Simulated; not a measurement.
# Au2Se4Cs4, a composed functional: a self-consistent calculation at fixed positions

Program: an electronic-structure code (development build), plane waves with its own PAW datasets. The cell is a known structure type with other elements put in, at an estimated volume. It was generated, and needn't be a real material.

## Input

Lengths are in Å, energies in eV and positions fractional. Keys for the starting density, mixing and convergence are left out.

```yaml
crystal:
  lattice:
    - [0.0, 0.0, 6.808043]
    - [7.729839, 0.0, 0.0]
    - [3.864919, 7.294405, -3.404022]
  atoms:
    - { symbol: Au, position: [0.25, 0.0, 0.0] }
    - { symbol: Au, position: [0.75, 0.0, 0.0] }
    - { symbol: Se, position: [0.90209, 0.27841, 0.80418] }
    - { symbol: Se, position: [0.09791, 0.72159, 0.19582] }
    - { symbol: Se, position: [0.59791, 0.08259, 0.19582] }
    - { symbol: Se, position: [0.40209, 0.91741, 0.80418] }
    - { symbol: Cs, position: [0.14886, 0.19093, 0.29772] }
    - { symbol: Cs, position: [0.85114, 0.80907, 0.70228] }
    - { symbol: Cs, position: [0.35114, 0.48865, 0.70228] }
    - { symbol: Cs, position: [0.64886, 0.51135, 0.29772] }
kpoints:
  mp_grid: { grid: [3, 3, 3], shift: [0.0, 0.0, 0.5] }
magnetization:
  spin_polarized: false
scf:
  occupations: { method: cold, width: 0.196 }
  lower_state_search: "off"
hamiltonian:
  pseudopotentials: { kind: paw }
  xc: { exchange: rpbe, correlation: lda }
basis:
  ecutwfc: 420
```

## Result

- Free energy: -71548.7182 eV per cell, -7154.8718 eV per atom (its zero depends on the PAW datasets)
- Energy extrapolated to zero smearing: -71548.7033 eV per cell
- Valence electrons: 138
- k-points at the start of the run: 8
- Spin: not polarised

Electrons near each atom are the smooth valence density's integral over a sphere (radii in Å: Au 1.40, Se 1.40, Cs 1.40). The spheres may overlap, only waves up to 11 Å⁻¹ are summed, and the values aren't ionic charges.

| Atom | Electrons |
|---|---|
| Au 1 | 17.86 |
| Au 2 | 17.86 |
| Se 3 | 15.03 |
| Se 4 | 15.03 |
| Se 5 | 15.03 |
| Se 6 | 15.03 |
| Cs 7 | 6.72 |
| Cs 8 | 6.72 |
| Cs 9 | 6.72 |
| Cs 10 | 6.72 |

Long-wave Fourier components of the smooth valence density, as its integral over the cell times exp(-iG·r), in electrons:

| h k l | d, Å | Re | Im |
|---|---|---|---|
| 0 0 1 | 7.294 | 46.4 | 0.00 |
| 0 1 0 | 6.830 | 46.0 | 0.00 |
| 0 1 1 | 6.830 | 46.0 | 0.00 |
| 1 1 1 | 4.185 | 28.8 | 0.00 |
| 1 1 -1 | 4.185 | -28.8 | 0.00 |
| 1 -1 0 | 4.185 | -28.8 | 0.00 |
| 1 -1 -2 | 4.185 | 28.8 | 0.00 |
| 0 1 -1 | 4.116 | 32.6 | 0.00 |
| 0 1 2 | 4.116 | 32.6 | 0.00 |
| 0 2 1 | 3.865 | -12.2 | 0.00 |
| 0 0 2 | 3.647 | -25.0 | 0.00 |
| 0 2 0 | 3.415 | 17.5 | 0.00 |
| 0 2 2 | 3.415 | 17.5 | 0.00 |
| 2 0 -1 | 3.404 | 36.6 | 0.00 |

This state isn't known to be the ground state.
